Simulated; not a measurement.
# Tl2Br2, r2SCAN: a self-consistent calculation at fixed positions

Program: an electronic-structure code (development build), plane waves with its own PAW datasets. The cell is a known structure type with other elements put in, at an estimated volume, with no exact symmetry. It was generated, and needn't be a real material.

## Input

Lengths are in Å, energies in eV and positions fractional. Keys for the starting density, mixing and convergence are left out.

```yaml
crystal:
  lattice:
    - [3.98419896, -0.06098669, -3.93389096]
    - [-0.04087562, 3.96085525, 0.02011007]
    - [3.99545754, -0.02076555, 3.94514954]
  atoms:
    - { symbol: Tl, position: [0.992932, 0.976093, 0.973498] }
    - { symbol: Tl, position: [0.482257, 0.001014, 0.518138] }
    - { symbol: Br, position: [0.993362, 0.4865, 0.506603] }
    - { symbol: Br, position: [0.506957, 0.491189, 0.002093] }
kpoints:
  mp_grid: { grid: [3, 5, 3], shift: [0.5, 0.5, 0.0] }
magnetization:
  spin_polarized: false
scf:
  occupations: { method: fermi_dirac, width: 0.0485 }
  lower_state_search: "off"
hamiltonian:
  pseudopotentials: { kind: paw }
  xc: r2scan
basis:
  ecutwfc: 500
```

## Result

- Free energy: -28506.7324 eV per cell, -7126.6831 eV per atom (its zero depends on the PAW datasets)
- Energy extrapolated to zero smearing: -28506.7324 eV per cell
- Valence electrons: 40
- k-points at the start of the run: 23
- Spin: not polarised

Electrons near each atom are the smooth valence density's integral over a sphere (radii in Å: Tl 1.40, Br 1.40). The spheres may overlap, only waves up to 11 Å⁻¹ are summed, and the values aren't ionic charges.

| Atom | Electrons |
|---|---|
| Tl 1 | 11.13 |
| Tl 2 | 11.13 |
| Br 3 | 6.07 |
| Br 4 | 6.07 |

Long-wave Fourier components of the smooth valence density, as the integral over the cell of the density times exp(-iG·r), in electrons:

| h k l | d, Å | Re | Im |
|---|---|---|---|
| 0 0 1 | 5.614 | -0.06 | 3.08 |
| 1 0 0 | 5.598 | 0.06 | -0.23 |
| 1 0 1 | 3.989 | 8.72 | 2.05 |
| 0 1 0 | 3.960 | 8.82 | 0.65 |
| 1 0 -1 | 3.939 | 8.61 | 0.66 |
| 1 -1 0 | 3.267 | 0.00 | -1.86 |
| 0 1 -1 | 3.247 | 0.02 | -0.73 |
| 0 1 1 | 3.225 | -0.31 | 3.19 |
| 1 1 0 | 3.200 | -0.07 | 0.27 |
| 1 -1 1 | 2.840 | 18.2 | -0.10 |
| 1 -1 -1 | 2.807 | 17.5 | -0.47 |
| 0 0 2 | 2.807 | 17.4 | 0.36 |
| 2 0 0 | 2.799 | 17.7 | 1.96 |
| 1 1 1 | 2.782 | 17.3 | 2.39 |

This state isn't known to be the ground state.
